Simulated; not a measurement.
# Sb4Cd4Br4S8, a composed functional: a self-consistent calculation at fixed positions

Program: an electronic-structure code (development build), plane waves with its own PAW datasets. The cell is disordered. It was generated, and needn't be a real material.

## Input

Lengths are in Å, energies in eV and positions fractional. Keys for the starting density, mixing and convergence are left out.

```yaml
crystal:
  lattice:
    - [9.549434, -1.254621, 1.154576]
    - [-0.067858, 7.001559, 0.277216]
    - [-0.14338, -0.423496, 7.702158]
  atoms:
    - { symbol: Sb, position: [0.807893, 0.820361, 0.94992] }
    - { symbol: Sb, position: [0.502681, 0.820536, 0.38389] }
    - { symbol: Sb, position: [0.558285, 0.353011, 0.763111] }
    - { symbol: Sb, position: [0.286795, 0.300926, 0.125986] }
    - { symbol: Cd, position: [0.823142, 0.145581, 0.635491] }
    - { symbol: Cd, position: [0.36305, 0.694219, 0.777479] }
    - { symbol: Cd, position: [0.186588, 0.618323, 0.389018] }
    - { symbol: Cd, position: [0.976362, 0.451679, 0.893692] }
    - { symbol: Br, position: [0.824029, 0.881982, 0.322888] }
    - { symbol: Br, position: [0.40194, 0.204611, 0.458379] }
    - { symbol: Br, position: [0.785418, 0.267895, 0.209278] }
    - { symbol: Br, position: [0.068648, 0.849022, 0.696348] }
    - { symbol: S, position: [0.876821, 0.534335, 0.463767] }
    - { symbol: S, position: [0.294576, 0.093549, 0.801791] }
    - { symbol: S, position: [0.107051, 0.009256, 0.351643] }
    - { symbol: S, position: [0.132937, 0.264802, 0.606712] }
    - { symbol: S, position: [0.112621, 0.793335, 0.063072] }
    - { symbol: S, position: [0.530674, 0.603074, 0.063746] }
    - { symbol: S, position: [0.560802, 0.060482, 0.051955] }
    - { symbol: S, position: [0.683505, 0.734982, 0.635699] }
kpoints:
  mp_grid: { grid: [2, 3, 3], shift: [0.5, 0.5, 0.0] }
magnetization:
  spin_polarized: false
scf:
  occupations: { method: fermi_dirac, width: 0.1173 }
  lower_state_search: "off"
hamiltonian:
  pseudopotentials: { kind: paw }
  xc: { exchange: r2scan, correlation: pbe }
basis:
  ecutwfc: 500
```

## Result

- Free energy: -77474.3403 eV per cell, -3873.7170 eV per atom (its zero depends on the PAW datasets)
- Energy extrapolated to zero smearing: -77474.0961 eV per cell
- Valence electrons: 216
- k-points at the start of the run: 9
- Spin: not polarised

Electrons near each atom are the smooth valence density's integral over a sphere (radii in Å: Sb 1.40, Cd 1.40, Br 1.40, S 1.32). The spheres may overlap, only waves up to 11 Å⁻¹ are summed, and the values aren't ionic charges.

| Atom | Electrons |
|---|---|
| Sb 1 | 12.73 |
| Sb 2 | 12.73 |
| Sb 3 | 12.75 |
| Sb 4 | 12.70 |
| Cd 5 | 18.47 |
| Cd 6 | 18.46 |
| Cd 7 | 18.48 |
| Cd 8 | 18.44 |
| Br 9 | 6.10 |
| Br 10 | 6.07 |
| Br 11 | 5.96 |
| Br 12 | 6.10 |
| S 13 | 5.00 |
| S 14 | 5.06 |
| S 15 | 5.04 |
| S 16 | 5.07 |
| S 17 | 5.06 |
| S 18 | 5.14 |
| S 19 | 5.03 |
| S 20 | 5.17 |

Long-wave Fourier components of the smooth valence density, as the integral over the cell of the density times exp(-iG·r), in electrons:

| h k l | d, Å | Re | Im |
|---|---|---|---|
| 1 0 0 | 9.558 | 3.71 | -6.18 |
| 0 0 1 | 7.670 | -3.80 | 24.5 |
| 0 1 0 | 6.944 | -12.5 | 11.8 |
| 1 0 1 | 6.320 | -14.0 | 5.24 |
| 1 -1 0 | 6.012 | -16.0 | 26.1 |
| 1 0 -1 | 5.693 | 16.3 | 3.30 |
| 1 1 0 | 5.293 | 5.45 | 14.7 |
| 0 1 -1 | 5.150 | -19.2 | 3.54 |
| 0 1 1 | 5.146 | -4.95 | -9.91 |
| 1 -1 1 | 4.895 | 12.2 | -20.9 |
| 2 0 0 | 4.779 | -7.72 | 20.4 |
| 1 -1 -1 | 4.583 | 15.0 | -7.29 |
| 1 1 1 | 4.480 | -9.85 | 24.2 |
| 2 0 1 | 4.265 | -11.1 | 21.7 |

This state isn't known to be the ground state.
